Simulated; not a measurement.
# Hf2W4, PBEsol: a self-consistent calculation at fixed positions

Program: an electronic-structure code (development build), plane waves with its own PAW datasets. The cell is strained, with displaced atoms. It was generated, and needn't be a real material.

## Input

Lengths are in Å, energies in eV and positions fractional. Keys for the starting density, mixing and convergence are left out.

```yaml
crystal:
  lattice:
    - [-0.00196, 3.846569, 3.852923]
    - [3.848613, -0.002203, 3.853166]
    - [3.850069, 3.848269, -0.00366]
  atoms:
    - { symbol: Hf, position: [0.99448, 0.997085, 0.00216] }
    - { symbol: Hf, position: [0.257542, 0.245778, 0.243145] }
    - { symbol: W, position: [0.62004, 0.618051, 0.636822] }
    - { symbol: W, position: [0.114208, 0.636316, 0.619382] }
    - { symbol: W, position: [0.62114, 0.626598, 0.123073] }
    - { symbol: W, position: [0.625411, 0.111266, 0.619061] }
kpoints:
  mp_grid: { grid: [4, 4, 4], shift: [0.5, 0.5, 0.5] }
magnetization:
  spin_polarized: false
scf:
  occupations: { method: fermi_dirac, width: 0.0202 }
  lower_state_search: "off"
hamiltonian:
  pseudopotentials: { kind: paw }
  xc: pbesol
basis:
  ecutwfc: 420
```

## Result

- Free energy: -72222.7990 eV per cell, -12037.1332 eV per atom (its zero depends on the PAW datasets)
- Energy extrapolated to zero smearing: -72222.7965 eV per cell
- Valence electrons: 108
- k-points at the start of the run: 32
- Spin: not polarised

Electrons near each atom are the smooth valence density's integral over a sphere (radii in Å: Hf 1.40, W 1.40). The spheres may overlap, only waves up to 11 Å⁻¹ are summed, and the values aren't ionic charges.

| Atom | Electrons |
|---|---|
| Hf 1 | 23.87 |
| Hf 2 | 23.86 |
| W 3 | 12.58 |
| W 4 | 12.58 |
| W 5 | 12.58 |
| W 6 | 12.59 |

Long-wave Fourier components of the smooth valence density, as its integral over the cell times exp(-iG·r), in electrons:

| h k l | d, Å | Re | Im |
|---|---|---|---|
| 0 0 1 | 4.450 | 7.74 | -6.89 |
| 0 1 0 | 4.447 | 8.16 | -5.39 |
| 1 0 0 | 4.447 | 5.77 | -5.81 |
| 1 1 1 | 4.444 | 7.58 | 6.30 |
| 1 1 0 | 3.855 | 0.06 | 1.47 |
| 0 1 1 | 3.850 | -1.76 | -1.35 |
| 1 0 1 | 3.849 | -1.40 | 0.47 |
| 1 0 -1 | 2.725 | 32.3 | -0.56 |
| 0 1 -1 | 2.725 | 32.3 | 0.13 |
| 1 2 1 | 2.723 | 32.5 | -0.04 |
| 2 1 1 | 2.722 | 32.3 | 1.03 |
| 1 -1 0 | 2.722 | 32.4 | -1.10 |
| 1 1 2 | 2.722 | 32.3 | 3.16 |
| 1 1 -1 | 2.325 | 20.0 | -20.9 |

This state isn't known to be the ground state.
